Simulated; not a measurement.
# Co8Nb8Sn8Ni, PBE: a self-consistent calculation at fixed positions

Program: an electronic-structure code (development build), plane waves with its own PAW datasets. The cell is a crystal's, with a point defect. It was generated, and needn't be a real material.

## Input

Lengths are in Å, energies in eV and positions fractional. Keys for the starting density, mixing and convergence are left out.

```yaml
crystal:
  lattice:
    - [-5.863064, 2.931697, 2.93147]
    - [2.931479, -2.931666, 5.862803]
    - [5.863062, 5.863405, -1.5e-05]
  atoms:
    - { symbol: Co, position: [0.251548, 0.375801, 0.559594] }
    - { symbol: Co, position: [0.248057, 0.381942, 0.06587] }
    - { symbol: Co, position: [0.246506, 0.869773, 0.305382] }
    - { symbol: Co, position: [0.242606, 0.893432, 0.812565] }
    - { symbol: Co, position: [0.752629, 0.128569, 0.192123] }
    - { symbol: Co, position: [0.756785, 0.125027, 0.677492] }
    - { symbol: Co, position: [0.743815, 0.626669, 0.939665] }
    - { symbol: Co, position: [0.748607, 0.6241, 0.435857] }
    - { symbol: Nb, position: [0.003262, 0.01228, 0.000647] }
    - { symbol: Nb, position: [0.009337, 0.011733, 0.506246] }
    - { symbol: Nb, position: [0.988857, 0.491525, 0.741039] }
    - { symbol: Nb, position: [0.995633, 0.501001, 0.245573] }
    - { symbol: Nb, position: [0.500145, 0.747001, 0.122787] }
    - { symbol: Nb, position: [0.503984, 0.749707, 0.628223] }
    - { symbol: Nb, position: [0.494254, 0.255766, 0.380327] }
    - { symbol: Nb, position: [0.50489, 0.254505, 0.882141] }
    - { symbol: Sn, position: [0.121676, 0.197776, 0.288468] }
    - { symbol: Sn, position: [0.125202, 0.180718, 0.776468] }
    - { symbol: Sn, position: [0.127318, 0.682959, 0.035845] }
    - { symbol: Sn, position: [0.133545, 0.675146, 0.52897] }
    - { symbol: Sn, position: [0.645414, 0.927691, 0.409256] }
    - { symbol: Sn, position: [0.633938, 0.938316, 0.909583] }
    - { symbol: Sn, position: [0.619852, 0.433778, 0.655151] }
    - { symbol: Sn, position: [0.621387, 0.434254, 0.157301] }
    - { symbol: Ni, position: [0.337863, 0.520007, 0.795754] }
kpoints:
  mp_grid: { grid: [3, 3, 3], shift: [0.5, 0.0, 0.0] }
magnetization:
  spin_polarized: false
scf:
  occupations: { method: fermi_dirac }
  lower_state_search: "off"
hamiltonian:
  pseudopotentials: { kind: paw }
  xc: pbe
basis:
  ecutwfc: 420
```

## Result

- Free energy: -131438.3155 eV per cell, -5257.5326 eV per atom (its zero depends on the PAW datasets)
- Energy extrapolated to zero smearing: -131437.8757 eV per cell
- Valence electrons: 370
- k-points at the start of the run: 14
- Spin: not polarised

Electrons near each atom are the smooth valence density's integral over a sphere (radii in Å: Co 1.39, Nb 1.40, Sn 1.40, Ni 1.38). The spheres may overlap, only waves up to 11 Å⁻¹ are summed, and the values aren't ionic charges.

| Atom | Electrons |
|---|---|
| Co 1 | 17.38 |
| Co 2 | 16.94 |
| Co 3 | 16.77 |
| Co 4 | 16.88 |
| Co 5 | 16.90 |
| Co 6 | 16.91 |
| Co 7 | 16.90 |
| Co 8 | 16.92 |
| Nb 9 | 11.58 |
| Nb 10 | 11.73 |
| Nb 11 | 11.71 |
| Nb 12 | 11.70 |
| Nb 13 | 11.65 |
| Nb 14 | 11.72 |
| Nb 15 | 11.58 |
| Nb 16 | 11.75 |
| Sn 17 | 13.21 |
| Sn 18 | 13.30 |
| Sn 19 | 13.11 |
| Sn 20 | 13.13 |
| Sn 21 | 13.09 |
| Sn 22 | 13.11 |
| Sn 23 | 13.23 |
| Sn 24 | 13.21 |
| Ni 25 | 18.43 |

Long-wave Fourier components of the smooth valence density, as its integral over the cell times exp(-iG·r), in electrons:

| h k l | d, Å | Re | Im |
|---|---|---|---|
| 0 0 1 | 7.929 | 2.94 | 14.8 |
| 0 1 0 | 7.071 | -19.3 | -1.24 |
| 1 0 0 | 6.770 | -6.80 | -13.3 |
| 1 0 -1 | 6.106 | -17.2 | 4.20 |
| 0 1 -1 | 5.416 | -3.64 | 14.2 |
| 1 -1 0 | 5.380 | 12.0 | 18.4 |
| 0 1 1 | 5.148 | -3.60 | -8.68 |
| 1 -1 -1 | 4.917 | 12.6 | -7.81 |
| 1 0 1 | 4.535 | 8.57 | -12.4 |
| 1 1 0 | 4.513 | 12.4 | 10.1 |
| 1 1 -1 | 4.374 | 11.4 | -7.09 |
| 1 -1 1 | 4.098 | -10.6 | 10.4 |
| 0 0 2 | 3.964 | -10.8 | 3.94 |
| 1 0 -2 | 3.964 | -2.11 | 16.5 |

This state isn't known to be the ground state.
